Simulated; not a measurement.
# Yb4Cd4Rh4, r2SCAN: a self-consistent calculation at fixed positions

Program: an electronic-structure code (development build), plane waves with its own PAW datasets. The cell is a known structure type with other elements put in, then strained and with its atoms displaced. It was generated, and needn't be a real material.

## Input

Lengths are in Å, energies in eV and positions fractional. Keys for the starting density, mixing and convergence are left out.

```yaml
crystal:
  lattice:
    - [7.190367, 0.24069, -0.081461]
    - [0.142426, 4.264585, 0.038378]
    - [-0.097511, 0.077635, 8.549605]
  atoms:
    - { symbol: Yb, position: [0.038692, 0.259132, 0.677968] }
    - { symbol: Yb, position: [0.45634, 0.73956, 0.175969] }
    - { symbol: Yb, position: [0.537103, 0.240642, 0.816281] }
    - { symbol: Yb, position: [0.950543, 0.759609, 0.313719] }
    - { symbol: Cd, position: [0.142053, 0.245949, 0.057764] }
    - { symbol: Cd, position: [0.360274, 0.748312, 0.555897] }
    - { symbol: Cd, position: [0.630362, 0.263349, 0.441019] }
    - { symbol: Cd, position: [0.853834, 0.751615, 0.93951] }
    - { symbol: Rh, position: [0.256239, 0.253896, 0.364039] }
    - { symbol: Rh, position: [0.24885, 0.74578, 0.869332] }
    - { symbol: Rh, position: [0.751545, 0.23409, 0.135066] }
    - { symbol: Rh, position: [0.745486, 0.749142, 0.628474] }
kpoints:
  mp_grid: { grid: [3, 4, 2], shift: [0.0, 0.0, 0.0] }
magnetization:
  spin_polarized: false
scf:
  occupations: { method: fermi_dirac }
  lower_state_search: standard
hamiltonian:
  pseudopotentials: { kind: paw }
  xc: r2scan
basis:
  ecutwfc: 500
```

## Result

- Free energy: -113963.3112 eV per cell, -9496.9426 eV per atom (its zero depends on the PAW datasets)
- Energy extrapolated to zero smearing: -113963.0091 eV per cell
- Valence electrons: 244
- k-points at the start of the run: 14
- Spin: not polarised

Electrons near each atom are the smooth valence density's integral over a sphere (radii in Å: Yb 1.40, Cd 1.40, Rh 1.40). The spheres may overlap, only waves up to 11 Å⁻¹ are summed, and the values aren't ionic charges.

| Atom | Electrons |
|---|---|
| Yb 1 | 21.99 |
| Yb 2 | 22.01 |
| Yb 3 | 22.00 |
| Yb 4 | 22.01 |
| Cd 5 | 18.87 |
| Cd 6 | 18.87 |
| Cd 7 | 18.89 |
| Cd 8 | 18.85 |
| Rh 9 | 16.27 |
| Rh 10 | 16.25 |
| Rh 11 | 16.27 |
| Rh 12 | 16.27 |

Long-wave Fourier components of the smooth valence density, as its integral over the cell times exp(-iG·r), in electrons:

| h k l | d, Å | Re | Im |
|---|---|---|---|
| 0 0 1 | 8.547 | 0.36 | -0.87 |
| 1 0 0 | 7.177 | -2.69 | 0.14 |
| 1 0 -1 | 5.561 | 8.43 | -0.73 |
| 1 0 1 | 5.433 | 8.97 | -0.87 |
| 0 0 2 | 4.273 | -7.14 | -1.70 |
| 0 1 0 | 4.257 | -0.43 | 0.12 |
| 0 1 1 | 3.840 | 9.97 | 0.70 |
| 0 1 -1 | 3.781 | -4.65 | 1.90 |
| 1 1 0 | 3.774 | -0.54 | 2.33 |
| 1 0 -2 | 3.711 | -5.88 | -0.03 |
| 1 0 2 | 3.634 | 2.15 | -2.78 |
| 2 0 0 | 3.588 | 1.98 | 3.32 |
| 1 -1 0 | 3.558 | 3.43 | 1.69 |
| 1 1 1 | 3.458 | -1.28 | -2.77 |

This state isn't known to be the ground state.
